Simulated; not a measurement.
# F6K2Ir, PBE: a self-consistent calculation at fixed positions

Program: an electronic-structure code (development build), plane waves with its own PAW datasets. The cell is disordered. It was generated, and needn't be a real material.

## Input

Lengths are in Å, energies in eV and positions fractional. Keys for the starting density, mixing and convergence are left out.

```yaml
crystal:
  lattice:
    - [5.776549, 0.137031, 0.721349]
    - [-0.114991, 4.813585, 0.518095]
    - [0.108943, 1.276697, 5.435289]
  atoms:
    - { symbol: F, position: [0.639692, 0.526995, 0.01027] }
    - { symbol: F, position: [0.42968, 0.777234, 0.495936] }
    - { symbol: F, position: [0.742807, 0.175172, 0.977123] }
    - { symbol: F, position: [0.374954, 0.341717, 0.136442] }
    - { symbol: F, position: [0.118761, 0.257278, 0.347847] }
    - { symbol: F, position: [0.963397, 0.404374, 0.094312] }
    - { symbol: K, position: [0.298906, 0.91589, 0.950462] }
    - { symbol: K, position: [0.951153, 0.635921, 0.584309] }
    - { symbol: Ir, position: [0.638096, 0.206577, 0.413404] }
kpoints:
  mp_grid: { grid: [3, 4, 4], shift: [0.0, 0.0, 0.5] }
magnetization:
  spin_polarized: false
scf:
  occupations: { method: fermi_dirac }
  lower_state_search: "off"
hamiltonian:
  pseudopotentials: { kind: paw }
  xc: pbe
basis:
  ecutwfc: 420
```

## Result

- Free energy: -19847.7258 eV per cell, -2205.3029 eV per atom (its zero depends on the PAW datasets)
- Energy extrapolated to zero smearing: -19847.5180 eV per cell
- Valence electrons: 77
- k-points at the start of the run: 24
- Spin: not polarised

Electrons near each atom are the smooth valence density's integral over a sphere (radii in Å: F 0.96, K 1.40, Ir 1.40). The spheres may overlap, only waves up to 11 Å⁻¹ are summed, and the values aren't ionic charges.

| Atom | Electrons |
|---|---|
| F 1 | 6.61 |
| F 2 | 6.59 |
| F 3 | 6.59 |
| F 4 | 6.60 |
| F 5 | 6.59 |
| F 6 | 6.60 |
| K 7 | 7.83 |
| K 8 | 7.85 |
| Ir 9 | 15.29 |

Long-wave Fourier components of the smooth valence density, as the integral over the cell of the density times exp(-iG·r), in electrons:

| h k l | d, Å | Re | Im |
|---|---|---|---|
| 1 0 0 | 5.757 | -8.43 | 7.48 |
| 0 0 1 | 5.210 | 1.00 | -14.8 |
| 0 1 0 | 4.567 | -6.14 | -17.6 |
| 0 1 1 | 4.195 | -24.0 | 0.11 |
| 1 0 1 | 4.187 | 0.08 | 1.93 |
| 1 -1 0 | 3.645 | -17.5 | -5.02 |
| 1 0 -1 | 3.605 | 1.76 | -3.44 |
| 1 1 1 | 3.538 | 7.36 | -8.20 |
| 1 1 0 | 3.514 | 2.98 | -3.83 |
| 1 -1 -1 | 3.260 | 1.06 | -0.39 |
| 0 1 -1 | 2.978 | 11.6 | -8.04 |
| 2 0 0 | 2.879 | 0.73 | -2.92 |
| 1 -1 1 | 2.772 | 9.23 | -5.28 |
| 2 0 1 | 2.696 | -17.0 | 4.29 |

This state isn't known to be the ground state.
